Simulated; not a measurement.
# FeCo, LDA: a self-consistent calculation at fixed positions

Program: an electronic-structure code (development build), plane waves with its own PAW datasets. The cell is a known structure type with other elements put in, at an estimated volume. It was generated, and needn't be a real material.

## Input

Lengths are in Å, energies in eV and positions fractional. Keys for the starting density, mixing and convergence are left out.

```yaml
crystal:
  lattice:
    - [2.77838945, 0.0, 0.0]
    - [0.0, 2.77838945, 0.0]
    - [0.0, 0.0, 2.77838945]
  atoms:
    - { symbol: Fe, position: [0.0, 0.0, 0.0], spin: 3.41, spin_axis: [-0.73056, -0.52269, -0.4394] }
    - { symbol: Co, position: [0.5, 0.5, 0.5], spin: 2.56, spin_axis: [-0.47142, -0.72265, 0.50551] }
kpoints:
  mp_grid: { grid: [6, 6, 6], shift: [0.0, 0.0, 0.0] }
magnetization:
  noncollinear: true
  spin_orbit: false
scf:
  occupations: { method: methfessel_paxton, width: 0.2255 }
hamiltonian:
  pseudopotentials: { kind: paw }
  xc: lda
basis:
  ecutwfc: 420
```

## Result

The moments were held by a constraint that the input above leaves out: spin_locking {"lock_directions": true}.

- Free energy: -9482.3048 eV per cell, -4741.1524 eV per atom (its zero depends on the PAW datasets)
- Energy extrapolated to zero smearing: -9482.3046 eV per cell
- Valence electrons: 33
- k-points at the start of the run: 20
- Spin: spinor wavefunctions
- Total spin moment of the cell: about (-2.4, -2.2, -0.3) μB

Electrons near each atom are the smooth valence density's integral over a sphere (radii in Å: Fe 1.40, Co 1.39). The spheres may overlap, only waves up to 11 Å⁻¹ are summed, and the values aren't ionic charges. The spin moments are the program's own, under a smooth weight round each atom that overlaps its neighbours', so an atom can show some of a neighbour's spin and they needn't add up to the total.

| Atom | Electrons | Spin moment (x, y, z), μB |
|---|---|---|
| Fe 1 | 16.07 | -1.64, -1.19, -0.96 |
| Co 2 | 17.09 | -0.72, -1.05, 0.66 |

Long-wave Fourier components of the smooth valence density, as its integral over the cell times exp(-iG·r), in electrons:

| h k l | d, Å | Re | Im |
|---|---|---|---|
| 0 0 1 | 2.778 | -1.17 | 0.00 |
| 0 1 0 | 2.778 | -1.17 | 0.00 |
| 1 0 0 | 2.778 | -1.17 | 0.00 |
| 0 1 1 | 1.965 | 17.6 | 0.00 |
| 0 1 -1 | 1.965 | 17.6 | 0.00 |
| 1 0 1 | 1.965 | 17.6 | 0.00 |
| 1 0 -1 | 1.965 | 17.6 | 0.00 |
| 1 1 0 | 1.965 | 17.6 | 0.00 |
| 1 -1 0 | 1.965 | 17.6 | 0.00 |
| 1 1 1 | 1.604 | -1.14 | 0.00 |
| 1 1 -1 | 1.604 | -1.14 | 0.00 |
| 1 -1 1 | 1.604 | -1.14 | 0.00 |
| 1 -1 -1 | 1.604 | -1.14 | 0.00 |
| 0 0 2 | 1.389 | 11.6 | 0.00 |
